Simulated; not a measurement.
# Pt, r2SCAN: a self-consistent calculation at fixed positions

Program: an electronic-structure code (development build), plane waves with its own PAW datasets. The cell is a known structure type with other elements put in, then strained and with its atoms displaced. It was generated, and needn't be a real material.

## Input

Lengths are in Å, energies in eV and positions fractional. Keys for the starting density, mixing and convergence are left out.

```yaml
crystal:
  lattice:
    - [-1.699425, 1.687431, 1.391051]
    - [1.69518, -1.71091, 1.414366]
    - [1.697906, 1.709391, -1.419512]
  atoms:
    - { symbol: Pt, position: [0.977407, 0.935766, 0.979217] }
kpoints:
  mp_grid: { grid: [8, 8, 7], shift: [0.0, 0.0, 0.0] }
magnetization:
  spin_polarized: false
scf:
  occupations: { method: tetrahedron }
  lower_state_search: "off"
hamiltonian:
  pseudopotentials: { kind: paw }
  xc: r2scan
basis:
  ecutwfc: 500
```

## Result

- Free energy: -12536.7377 eV per cell, -12536.7377 eV per atom (its zero depends on the PAW datasets)
- Valence electrons: 18
- k-points at the start of the run: 226
- Spin: not polarised

Electrons near each atom are the smooth valence density's integral over a sphere (radii in Å: Pt 1.40). The spheres may overlap, only waves up to 11 Å⁻¹ are summed, and the values aren't ionic charges.

| Atom | Electrons |
|---|---|
| Pt 1 | 16.98 |

Long-wave Fourier components of the smooth valence density, as its integral over the cell times exp(-iG·r), in electrons:

| h k l | d, Å | Re | Im |
|---|---|---|---|
| 1 -1 0 | 2.402 | 8.13 | -2.18 |
| 0 0 1 | 2.399 | 8.35 | 1.10 |
| 0 1 -1 | 2.181 | 7.09 | 1.99 |
| 1 0 -1 | 2.165 | 7.28 | 0.08 |
| 0 1 0 | 2.159 | 6.67 | 2.85 |
| 1 0 0 | 2.145 | 7.11 | 1.02 |
| 1 -1 1 | 1.698 | 4.57 | -0.60 |
| 1 -1 -1 | 1.696 | 4.25 | -1.76 |
| 1 1 -1 | 1.403 | 2.55 | 1.12 |
| 0 1 -2 | 1.344 | 2.32 | 0.33 |
| 1 -2 1 | 1.344 | 2.01 | -1.19 |
| 1 0 -2 | 1.340 | 2.30 | -0.28 |
| 1 -2 0 | 1.338 | 1.81 | -1.42 |
| 2 -1 -1 | 1.333 | 2.19 | -0.56 |

This state isn't known to be the ground state.
